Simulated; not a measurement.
# Se4Rh2I2, a composed functional: a self-consistent calculation at fixed positions

Program: an electronic-structure code (development build), plane waves with its own PAW datasets. The cell is a known structure type with other elements put in, at an estimated volume. It was generated, and needn't be a real material.

## Input

Lengths are in Å, energies in eV and positions fractional. Keys for the starting density, mixing and convergence are left out.

```yaml
crystal:
  lattice:
    - [3.828467, 0.0, 0.0]
    - [0.0, 11.873345, 0.0]
    - [0.0, 0.0, 4.47504]
  atoms:
    - { symbol: Se, position: [0.5, 0.08158, 0.19745] }
    - { symbol: Se, position: [0.5, 0.41842, 0.19745] }
    - { symbol: Se, position: [0.5, 0.91842, 0.80255] }
    - { symbol: Se, position: [0.5, 0.58158, 0.80255] }
    - { symbol: Rh, position: [0.0, 0.0, 0.5] }
    - { symbol: Rh, position: [0.0, 0.5, 0.5] }
    - { symbol: I, position: [0.0, 0.25, 0.73103] }
    - { symbol: I, position: [0.0, 0.75, 0.26897] }
kpoints:
  mp_grid: { grid: [5, 2, 4], shift: [0.0, 0.0, 0.0] }
magnetization:
  spin_polarized: false
scf:
  occupations: { method: fermi_dirac }
  lower_state_search: "off"
hamiltonian:
  pseudopotentials: { kind: paw }
  xc: { exchange: { pbe: 0.59, rpw86: 0.41 }, correlation: pbe }
basis:
  ecutwfc: 420
```

## Result

- Free energy: -49842.4118 eV per cell, -6230.3015 eV per atom (its zero depends on the PAW datasets)
- Energy extrapolated to zero smearing: -49842.3206 eV per cell
- Valence electrons: 132
- k-points at the start of the run: 18
- Spin: not polarised

Electrons near each atom are the smooth valence density's integral over a sphere (radii in Å: Se 1.40, Rh 1.40, I 1.40). The spheres may overlap, only waves up to 11 Å⁻¹ are summed, and the values aren't ionic charges.

| Atom | Electrons |
|---|---|
| Se 1 | 14.87 |
| Se 2 | 14.87 |
| Se 3 | 14.87 |
| Se 4 | 14.87 |
| Rh 5 | 16.13 |
| Rh 6 | 16.13 |
| I 7 | 14.96 |
| I 8 | 14.96 |

Long-wave Fourier components of the smooth valence density, as its integral over the cell times exp(-iG·r), in electrons:

| h k l | d, Å | Re | Im |
|---|---|---|---|
| 0 2 0 | 5.937 | 30.2 | 0.00 |
| 0 0 1 | 4.475 | -13.2 | 0.00 |
| 0 1 1 | 4.188 | 1.38 | 0.00 |
| 0 1 -1 | 4.188 | -1.38 | 0.00 |
| 1 0 0 | 3.829 | -0.08 | 0.00 |
| 0 2 1 | 3.574 | -13.5 | 0.00 |
| 0 2 -1 | 3.574 | -13.5 | 0.00 |
| 1 2 0 | 3.217 | -22.2 | 0.00 |
| 1 -2 0 | 3.217 | -22.2 | 0.00 |
| 0 4 0 | 2.968 | 21.6 | 0.00 |
| 0 3 1 | 2.965 | -60.5 | 0.00 |
| 0 3 -1 | 2.965 | 60.5 | 0.00 |
| 1 0 1 | 2.909 | -36.9 | 0.00 |
| 1 0 -1 | 2.909 | -36.9 | 0.00 |

This state isn't known to be the ground state.
